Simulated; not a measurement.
# B2O4Fe6Pt2, PBE: a self-consistent calculation at fixed positions

Program: an electronic-structure code (development build), plane waves with its own PAW datasets. The cell is a stack of two films. It was generated, and needn't be a real material.

## Input

Lengths are in Å, energies in eV and positions fractional. Keys for the starting density, mixing and convergence are left out.

```yaml
crystal:
  lattice:
    - [3.446343, 0.066221, -0.046603]
    - [-0.078631, -4.006503, -0.086408]
    - [-0.153986, 0.240448, 11.456927]
  atoms:
    - { symbol: B, position: [0.832232, 0.22225, 0.075465] }
    - { symbol: B, position: [0.336498, 0.688663, 0.203131] }
    - { symbol: O, position: [0.330225, 0.448931, 0.059818] }
    - { symbol: O, position: [0.823134, 0.944439, 0.195999] }
    - { symbol: O, position: [0.321979, 0.950765, 0.062865] }
    - { symbol: O, position: [0.829754, 0.456828, 0.199404] }
    - { symbol: Fe, position: [0.980397, 0.400158, 0.556525] }
    - { symbol: Fe, position: [0.98964, 0.385391, 0.897428] }
    - { symbol: Fe, position: [0.959672, 0.911218, 0.391894] }
    - { symbol: Fe, position: [0.992192, 0.915539, 0.730437] }
    - { symbol: Fe, position: [0.484984, 0.380903, 0.398839] }
    - { symbol: Fe, position: [0.484793, 0.395423, 0.724564] }
    - { symbol: Pt, position: [0.486208, 0.887308, 0.55894] }
    - { symbol: Pt, position: [0.48447, 0.900346, 0.897236] }
kpoints:
  mp_grid: { grid: [5, 5, 2], shift: [0.5, 0.5, 0.0] }
magnetization:
  spin_polarized: false
scf:
  occupations: { method: fermi_dirac, width: 0.0175 }
  lower_state_search: "off"
hamiltonian:
  pseudopotentials: { kind: paw }
  xc: pbe
basis:
  ecutwfc: 420
```

## Result

- Free energy: -54492.2306 eV per cell, -3892.3022 eV per atom (its zero depends on the PAW datasets)
- Energy extrapolated to zero smearing: -54492.2170 eV per cell
- Valence electrons: 162
- k-points at the start of the run: 26
- Spin: not polarised

Electrons near each atom are the smooth valence density's integral over a sphere (radii in Å: B 1.15, O 0.95, Fe 1.40, Pt 1.40). The spheres may overlap, only waves up to 11 Å⁻¹ are summed, and the values aren't ionic charges.

| Atom | Electrons |
|---|---|
| B 1 | 2.71 |
| B 2 | 2.33 |
| O 3 | 5.54 |
| O 4 | 5.51 |
| O 5 | 5.58 |
| O 6 | 5.57 |
| Fe 7 | 15.80 |
| Fe 8 | 15.73 |
| Fe 9 | 15.53 |
| Fe 10 | 15.77 |
| Fe 11 | 15.52 |
| Fe 12 | 15.66 |
| Pt 13 | 17.12 |
| Pt 14 | 17.13 |

Long-wave Fourier components of the smooth valence density, as its integral over the cell times exp(-iG·r), in electrons:

| h k l | d, Å | Re | Im |
|---|---|---|---|
| 0 0 1 | 11.446 | -15.5 | 23.8 |
| 0 0 2 | 5.723 | 8.86 | 11.2 |
| 0 1 0 | 4.002 | 2.54 | -2.97 |
| 0 1 -1 | 3.829 | -0.79 | -1.00 |
| 0 0 3 | 3.815 | -6.02 | -4.14 |
| 0 1 1 | 3.727 | 2.23 | 0.42 |
| 1 0 0 | 3.443 | 0.06 | 1.51 |
| 0 1 -2 | 3.348 | -3.68 | -4.95 |
| 1 0 -1 | 3.323 | -7.03 | -4.08 |
| 1 0 1 | 3.272 | 4.72 | -8.17 |
| 0 1 2 | 3.215 | 0.57 | 0.44 |
| 1 0 -2 | 2.988 | -3.86 | -10.4 |
| 1 0 2 | 2.914 | -7.18 | -7.51 |
| 0 0 4 | 2.861 | -13.6 | 12.6 |

This state isn't known to be the ground state.
